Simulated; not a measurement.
# Bi2Cl2O2, HSE06: a self-consistent calculation at fixed positions

Program: an electronic-structure code (development build), plane waves with its own PAW datasets. The cell is strained, with displaced atoms. It was generated, and needn't be a real material.

## Input

Lengths are in Å, energies in eV and positions fractional. Keys for the starting density, mixing and convergence are left out.

```yaml
crystal:
  lattice:
    - [3.803242, -0.002093, -0.001106]
    - [-0.002093, 3.793748, -0.000402]
    - [-0.002091, -0.00076, 7.17708]
  atoms:
    - { symbol: Bi, position: [0.255316, 0.283428, 0.321717] }
    - { symbol: Bi, position: [0.808366, 0.811316, 0.681792] }
    - { symbol: Cl, position: [0.719183, 0.740589, 0.132443] }
    - { symbol: Cl, position: [0.256826, 0.283455, 0.84495] }
    - { symbol: O, position: [0.635752, 0.278362, 0.450841] }
    - { symbol: O, position: [0.264958, 0.645298, 0.514821] }
kpoints:
  mp_grid: { grid: [3, 3, 2], shift: [0, 0, 0] }
magnetization:
  spin_polarized: false
scf:
  occupations: { method: gaussian, width: 0.0109 }
hamiltonian:
  pseudopotentials: { kind: paw }
  xc: hse06
basis:
  ecutwfc: 420
```

## Result

The hybrid ran on the mesh above. Its free energy and density were then corrected to a 5×5×3 mesh, by adding the change that a PBE run showed between the two meshes.

- Free energy: -28092.4126 eV per cell, -4682.0688 eV per atom (its zero depends on the PAW datasets)
- Valence electrons: 56
- k-points at the start of the run: 10
- Spin: not polarised

Electrons near each atom are the smooth valence density's integral over a sphere (radii in Å: Bi 1.40, Cl 1.28, O 0.95). The spheres may overlap, only waves up to 11 Å⁻¹ are summed, and the values aren't ionic charges.

| Atom | Electrons |
|---|---|
| Bi 1 | 13.63 |
| Bi 2 | 12.54 |
| Cl 3 | 6.28 |
| Cl 4 | 6.26 |
| O 5 | 5.99 |
| O 6 | 5.81 |

Long-wave Fourier components of the smooth valence density, as its integral over the cell times exp(-iG·r), in electrons:

| h k l | d, Å | Re | Im |
|---|---|---|---|
| 0 0 1 | 7.177 | -14.5 | -0.69 |
| 1 0 0 | 3.803 | -1.73 | -1.93 |
| 0 1 0 | 3.794 | -3.58 | -1.45 |
| 0 0 2 | 3.588 | -4.88 | 1.85 |
| 1 0 -1 | 3.361 | 9.04 | -2.18 |
| 1 0 1 | 3.360 | -5.61 | 6.44 |
| 0 1 -1 | 3.354 | 13.1 | -2.40 |
| 0 1 1 | 3.354 | -8.01 | 5.61 |
| 1 -1 0 | 2.687 | 13.9 | 1.89 |
| 1 1 0 | 2.684 | -10.5 | 10.6 |
| 1 0 -2 | 2.611 | -16.6 | 2.41 |
| 1 0 2 | 2.609 | 8.60 | -3.54 |
| 0 1 -2 | 2.607 | -21.7 | 3.99 |
| 0 1 2 | 2.607 | 14.4 | -2.50 |

This state isn't known to be the ground state.
